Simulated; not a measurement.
# Pb2Co2O6, r2SCAN: a self-consistent calculation at fixed positions

Program: an electronic-structure code (development build), plane waves with its own PAW datasets. The cell is a known structure type with other elements put in, at an estimated volume. It was generated, and needn't be a real material.

## Input

Lengths are in Å, energies in eV and positions fractional. Keys for the starting density, mixing and convergence are left out.

```yaml
crystal:
  lattice:
    - [3.74482056, 0.0, 4.62120042]
    - [0.0, 3.74482056, 0.0]
    - [3.74482056, 0.0, -4.62120042]
  atoms:
    - { symbol: Pb, position: [0.0, 0.0, 0.0] }
    - { symbol: Pb, position: [0.5, 0.0, 0.5] }
    - { symbol: Co, position: [0.0337, 0.5, 0.4663] }
    - { symbol: Co, position: [0.5337, 0.5, 0.9663] }
    - { symbol: O, position: [0.3551, 0.5, 0.1449] }
    - { symbol: O, position: [0.8551, 0.5, 0.6449] }
    - { symbol: O, position: [0.09575, 0.0, 0.40425] }
    - { symbol: O, position: [0.59575, 0.0, 0.90425] }
    - { symbol: O, position: [0.34575, 0.5, 0.65425] }
    - { symbol: O, position: [0.84575, 0.5, 0.15425] }
kpoints:
  mp_grid: { grid: [3, 5, 3], shift: [0.5, 0.5, 0.5] }
magnetization:
  spin_polarized: true
scf:
  occupations: { method: fermi_dirac }
hamiltonian:
  pseudopotentials: { kind: paw }
  xc: r2scan
basis:
  ecutwfc: 500
```

## Result

- Free energy: -37510.9588 eV per cell, -3751.0959 eV per atom (its zero depends on the PAW datasets)
- Energy extrapolated to zero smearing: -37510.8958 eV per cell
- Valence electrons: 98
- k-points at the start of the run: 23 (the crystal's symmetry wasn't imposed)
- Spin: collinear
- Total spin moment of the cell: about 0.0 μB

Electrons near each atom are the smooth valence density's integral over a sphere (radii in Å: Pb 1.40, Co 1.39, O 0.95). The spheres may overlap, only waves up to 11 Å⁻¹ are summed, and the values aren't ionic charges. The spin moments are the program's own, from other spheres that don't overlap.

| Atom | Electrons | Spin moment, μB |
|---|---|---|
| Pb 1 | 11.93 | 0.00 |
| Pb 2 | 11.93 | 0.00 |
| Co 3 | 17.71 | -2.66 |
| Co 4 | 17.71 | 2.66 |
| O 5 | 5.67 | 0.53 |
| O 6 | 5.67 | -0.53 |
| O 7 | 5.70 | -0.29 |
| O 8 | 5.70 | 0.29 |
| O 9 | 5.70 | 0.00 |
| O 10 | 5.70 | 0.00 |

Long-wave Fourier components of the smooth valence density, as the integral over the cell of the density times exp(-iG·r), in electrons:

| h k l | d, Å | Re | Im |
|---|---|---|---|
| 1 0 -1 | 4.621 | -10.9 | 21.4 |
| 0 1 0 | 3.745 | -19.0 | 0.00 |
| 1 0 1 | 3.745 | -18.9 | 0.00 |
| 0 0 2 | 2.909 | 34.4 | 1.54 |
| 1 1 -1 | 2.909 | 34.4 | -1.53 |
| 1 -1 -1 | 2.909 | 34.4 | -1.53 |
| 2 0 0 | 2.909 | 34.4 | -1.54 |
| 1 1 1 | 2.648 | 27.7 | 0.00 |
| 1 -1 1 | 2.648 | 27.7 | 0.00 |
| 2 0 -2 | 2.311 | 7.95 | -29.0 |
| 0 1 2 | 2.297 | -1.49 | 11.8 |
| 0 1 -2 | 2.297 | -1.49 | -11.8 |
| 2 1 0 | 2.297 | -1.49 | -11.8 |
| 2 -1 0 | 2.297 | -1.49 | -11.8 |

This state isn't known to be the ground state.
